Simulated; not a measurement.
# F6TiRb2K, PBE: a self-consistent calculation at fixed positions

Program: an electronic-structure code (development build), plane waves with its own PAW datasets. The cell is strained, with displaced atoms. It was generated, and needn't be a real material.

## Input

Lengths are in Å, energies in eV and positions fractional. Keys for the starting density, mixing and convergence are left out.

```yaml
crystal:
  lattice:
    - [-0.109131, 4.248308, 4.520839]
    - [4.605282, -0.167267, 4.578974]
    - [4.472572, 4.173733, -0.034556]
  atoms:
    - { symbol: F, position: [0.779115, 0.231304, 0.188441] }
    - { symbol: F, position: [0.216468, 0.777474, 0.206056] }
    - { symbol: F, position: [0.221202, 0.766153, 0.756064] }
    - { symbol: F, position: [0.772598, 0.195372, 0.80945] }
    - { symbol: F, position: [0.22305, 0.236125, 0.773438] }
    - { symbol: F, position: [0.768607, 0.78333, 0.23418] }
    - { symbol: Ti, position: [0.994938, 0.009558, 0.006483] }
    - { symbol: Rb, position: [0.265323, 0.236898, 0.25233] }
    - { symbol: Rb, position: [0.745529, 0.738418, 0.763106] }
    - { symbol: K, position: [0.501047, 0.486572, 0.48793] }
kpoints:
  mp_grid: { grid: [4, 4, 4], shift: [0.0, 0.0, 0.5] }
magnetization:
  spin_polarized: false
scf:
  occupations: { method: gaussian, width: 0.1117 }
  lower_state_search: "off"
hamiltonian:
  pseudopotentials: { kind: paw }
  xc: pbe
basis:
  ecutwfc: 420
```

## Result

- Free energy: -15435.0728 eV per cell, -1543.5073 eV per atom (its zero depends on the PAW datasets)
- Energy extrapolated to zero smearing: -15435.0307 eV per cell
- Valence electrons: 81
- k-points at the start of the run: 32
- Spin: not polarised

Electrons near each atom are the smooth valence density's integral over a sphere (radii in Å: F 0.96, Ti 1.40, Rb 1.40, K 1.40). The spheres may overlap, only waves up to 11 Å⁻¹ are summed, and the values aren't ionic charges.

| Atom | Electrons |
|---|---|
| F 1 | 6.75 |
| F 2 | 6.76 |
| F 3 | 6.68 |
| F 4 | 6.77 |
| F 5 | 6.70 |
| F 6 | 6.70 |
| Ti 7 | 12.04 |
| Rb 8 | 7.44 |
| Rb 9 | 7.44 |
| K 10 | 7.94 |

Long-wave Fourier components of the smooth valence density, as the integral over the cell of the density times exp(-iG·r), in electrons:

| h k l | d, Å | Re | Im |
|---|---|---|---|
| 0 1 0 | 5.312 | 9.37 | -0.91 |
| 1 0 0 | 5.220 | 8.28 | 0.45 |
| 0 0 1 | 5.103 | 11.5 | -0.63 |
| 1 1 1 | 5.047 | 10.0 | -1.21 |
| 0 1 1 | 4.588 | 17.1 | -3.06 |
| 1 1 0 | 4.566 | 16.8 | 1.79 |
| 1 0 1 | 4.289 | 17.9 | 3.74 |
| 1 2 1 | 3.244 | 11.4 | 1.98 |
| 1 0 -1 | 3.230 | 11.8 | 2.47 |
| 1 -1 0 | 3.222 | 12.1 | 0.82 |
| 0 1 -1 | 3.159 | 12.5 | -1.73 |
| 2 1 1 | 3.095 | 11.4 | 1.45 |
| 1 1 2 | 3.052 | 12.7 | -4.89 |
| 0 2 1 | 2.801 | 1.28 | -3.19 |

This state isn't known to be the ground state.
